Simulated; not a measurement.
# MnO, r2SCAN +U: a self-consistent calculation at fixed positions

Program: an electronic-structure code (development build), plane waves with its own PAW datasets. The cell is a known structure type with other elements put in, at an estimated volume. It was generated, and needn't be a real material.

## Input

Lengths are in Å, energies in eV and positions fractional. Keys for the starting density, mixing and convergence are left out.

```yaml
crystal:
  lattice:
    - [0.0, 2.26328955, 2.26328955]
    - [2.26328955, 0.0, 2.26328955]
    - [2.26328955, 2.26328955, 0.0]
  atoms:
    - { symbol: Mn, position: [0.0, 0.0, 0.0], spin: 5.0 }
    - { symbol: O, position: [0.5, 0.5, 0.5] }
kpoints:
  mp_grid: { grid: [7, 7, 7], shift: [0.0, 0.0, 0.0] }
magnetization:
  spin_polarized: true
scf:
  occupations: { method: gaussian, width: 0.0105 }
hamiltonian:
  pseudopotentials: { kind: paw }
  xc: r2scan
  hubbard:
    projectors: all-electron-ortho-atomic
    sites: [{ species: Mn, l: d, u_eff: 1.77 }]
basis:
  ecutwfc: 500
```

## Result

- Free energy: -4473.3427 eV per cell, -2236.6713 eV per atom (its zero depends on the PAW datasets)
- Energy extrapolated to zero smearing: -4473.3427 eV per cell
- Valence electrons: 21
- k-points at the start of the run: 20
- Spin: collinear
- Total spin moment of the cell: about 5.0 μB

Electrons near each atom are the smooth valence density's integral over a sphere (radii in Å: Mn 1.40, O 0.95). The spheres may overlap, only waves up to 11 Å⁻¹ are summed, and the values aren't ionic charges. The spin moments are the program's own, from other spheres that don't overlap.

| Atom | Electrons | Spin moment, μB |
|---|---|---|
| Mn 1 | 14.00 | 4.34 |
| O 2 | 5.69 | 0.20 |

Eigenvalues of the Hubbard occupation matrices (spin up; spin down):

- Mn 1 3d: 0.99 0.99 1.00 1.00 1.00; 0.03 0.03 0.03 0.09 0.09

Long-wave Fourier components of the smooth valence density, as its integral over the cell times exp(-iG·r), in electrons:

| h k l | d, Å | Re | Im |
|---|---|---|---|
| 0 0 1 | 2.613 | 5.39 | 0.00 |
| 0 1 0 | 2.613 | 5.39 | 0.00 |
| 1 0 0 | 2.613 | 5.39 | 0.00 |
| 1 1 1 | 2.613 | 5.39 | 0.00 |
| 0 1 1 | 2.263 | 12.1 | 0.00 |
| 1 0 1 | 2.263 | 12.1 | 0.00 |
| 1 1 0 | 2.263 | 12.1 | 0.00 |
| 0 1 -1 | 1.600 | 7.89 | 0.00 |
| 1 0 -1 | 1.600 | 7.89 | 0.00 |
| 1 1 2 | 1.600 | 7.89 | 0.00 |
| 1 -1 0 | 1.600 | 7.89 | 0.00 |
| 1 2 1 | 1.600 | 7.89 | 0.00 |
| 2 1 1 | 1.600 | 7.89 | 0.00 |
| 0 1 2 | 1.365 | 3.17 | 0.00 |

This state isn't known to be the ground state.
